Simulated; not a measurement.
# N2SbCa2, PBE: a self-consistent calculation at fixed positions

Program: an electronic-structure code (development build), plane waves with its own PAW datasets. The cell is a known structure type with other elements put in, then strained and with its atoms displaced. It was generated, and needn't be a real material.

## Input

Lengths are in Å, energies in eV and positions fractional. Keys for the starting density, mixing and convergence are left out.

```yaml
crystal:
  lattice:
    - [-0.000196, 3.898535, 0.000975]
    - [3.900015, -0.000196, 0.000883]
    - [1.948429, 1.947535, -6.53686]
  atoms:
    - { symbol: "N", position: [0.284675, 0.710816, 0.4924] }
    - { symbol: "N", position: [0.809952, 0.272422, 0.499177] }
    - { symbol: Sb, position: [0.058212, 0.966384, 0.995883] }
    - { symbol: Ca, position: [0.326141, 0.311687, 0.317853] }
    - { symbol: Ca, position: [0.626997, 0.619509, 0.74141] }
kpoints:
  mp_grid: { grid: [5, 5, 3], shift: [0.0, 0.0, 0.0] }
magnetization:
  spin_polarized: false
scf:
  occupations: { method: fermi_dirac }
  lower_state_search: "off"
hamiltonian:
  pseudopotentials: { kind: paw }
  xc: pbe
basis:
  ecutwfc: 420
```

## Result

- Free energy: -10884.0259 eV per cell, -2176.8052 eV per atom (its zero depends on the PAW datasets)
- Energy extrapolated to zero smearing: -10883.9410 eV per cell
- Valence electrons: 45
- k-points at the start of the run: 38
- Spin: not polarised

Electrons near each atom are the smooth valence density's integral over a sphere (radii in Å: N 1.02, Sb 1.40, Ca 1.40). The spheres may overlap, only waves up to 11 Å⁻¹ are summed, and the values aren't ionic charges.

| Atom | Electrons |
|---|---|
| N 1 | 4.46 |
| N 2 | 4.49 |
| Sb 3 | 13.03 |
| Ca 4 | 8.89 |
| Ca 5 | 8.55 |

Long-wave Fourier components of the smooth valence density, as its integral over the cell times exp(-iG·r), in electrons:

| h k l | d, Å | Re | Im |
|---|---|---|---|
| 0 0 1 | 6.538 | -0.27 | 0.82 |
| 0 1 0 | 3.738 | 1.30 | 0.43 |
| 0 1 1 | 3.737 | 2.96 | 2.37 |
| 1 0 0 | 3.736 | 2.62 | -5.11 |
| 1 0 1 | 3.736 | 0.44 | -2.89 |
| 0 0 2 | 3.269 | 6.67 | 4.84 |
| 0 1 -1 | 2.907 | 19.1 | 5.64 |
| 1 0 -1 | 2.906 | 17.2 | 0.16 |
| 0 1 2 | 2.906 | 16.4 | 0.58 |
| 1 0 2 | 2.905 | 18.6 | -5.02 |
| 1 -1 0 | 2.757 | 11.4 | -3.01 |
| 1 1 1 | 2.757 | 12.4 | 2.13 |
| 1 1 0 | 2.541 | 9.77 | -3.65 |
| 1 -1 -1 | 2.541 | 9.33 | -6.58 |

This state isn't known to be the ground state.
